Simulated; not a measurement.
# Ba4Sn2Ga2N2, PBE: a self-consistent calculation at fixed positions

Program: an electronic-structure code (development build), plane waves with its own PAW datasets. The cell is a known structure type with other elements put in, then strained and with its atoms displaced. It was generated, and needn't be a real material.

## Input

Lengths are in Å, energies in eV and positions fractional. Keys for the starting density, mixing and convergence are left out.

```yaml
crystal:
  lattice:
    - [7.097352, 0.178663, -0.086495]
    - [0.103762, 4.433014, -0.074212]
    - [-3.054494, -0.229604, 9.275104]
  atoms:
    - { symbol: Ba, position: [0.779297, 0.267889, 0.024768] }
    - { symbol: Ba, position: [0.203224, 0.765402, 0.976733] }
    - { symbol: Ba, position: [0.814923, 0.217945, 0.602397] }
    - { symbol: Ba, position: [0.219858, 0.776345, 0.392629] }
    - { symbol: Sn, position: [0.348884, 0.229364, 0.707446] }
    - { symbol: Sn, position: [0.647028, 0.75742, 0.290582] }
    - { symbol: Ga, position: [0.471388, 0.21907, 0.258423] }
    - { symbol: Ga, position: [0.521456, 0.75905, 0.760454] }
    - { symbol: "N", position: [0.168579, 0.212539, 0.176471] }
    - { symbol: "N", position: [0.824413, 0.748002, 0.82038] }
kpoints:
  mp_grid: { grid: [3, 4, 2], shift: [0.5, 0.5, 0.5] }
magnetization:
  spin_polarized: false
scf:
  occupations: { method: gaussian, width: 0.02 }
  lower_state_search: "off"
hamiltonian:
  pseudopotentials: { kind: paw }
  xc: pbe
basis:
  ecutwfc: 420
```

## Result

- Free energy: -44185.0316 eV per cell, -4418.5032 eV per atom (its zero depends on the PAW datasets)
- Energy extrapolated to zero smearing: -44185.0316 eV per cell
- Valence electrons: 104
- k-points at the start of the run: 12
- Spin: not polarised

Electrons near each atom are the smooth valence density's integral over a sphere (radii in Å: Ba 1.40, Sn 1.40, Ga 1.40, N 1.02). The spheres may overlap, only waves up to 11 Å⁻¹ are summed, and the values aren't ionic charges.

| Atom | Electrons |
|---|---|
| Ba 1 | 7.39 |
| Ba 2 | 7.40 |
| Ba 3 | 7.36 |
| Ba 4 | 7.37 |
| Sn 5 | 12.48 |
| Sn 6 | 12.49 |
| Ga 7 | 12.35 |
| Ga 8 | 12.31 |
| N 9 | 4.62 |
| N 10 | 4.61 |

Long-wave Fourier components of the smooth valence density, as its integral over the cell times exp(-iG·r), in electrons:

| h k l | d, Å | Re | Im |
|---|---|---|---|
| 0 0 1 | 9.233 | 1.14 | -0.30 |
| 1 0 0 | 6.711 | -25.5 | -0.94 |
| 1 0 -1 | 6.523 | 4.40 | -0.29 |
| 1 0 1 | 4.748 | 6.49 | 1.52 |
| 0 0 2 | 4.617 | -31.6 | 2.25 |
| 1 0 -2 | 4.552 | 34.0 | 4.39 |
| 0 1 0 | 4.427 | 7.58 | 0.44 |
| 0 1 -1 | 4.044 | 1.90 | 2.69 |
| 0 1 1 | 3.942 | -5.46 | 0.10 |
| 1 1 -1 | 3.765 | -2.40 | -1.63 |
| 1 1 0 | 3.757 | -10.1 | -3.75 |
| 1 -1 0 | 3.637 | 5.22 | -1.60 |
| 1 -1 -1 | 3.569 | 4.49 | -1.99 |
| 2 0 -1 | 3.543 | 17.1 | -3.12 |

This state isn't known to be the ground state.
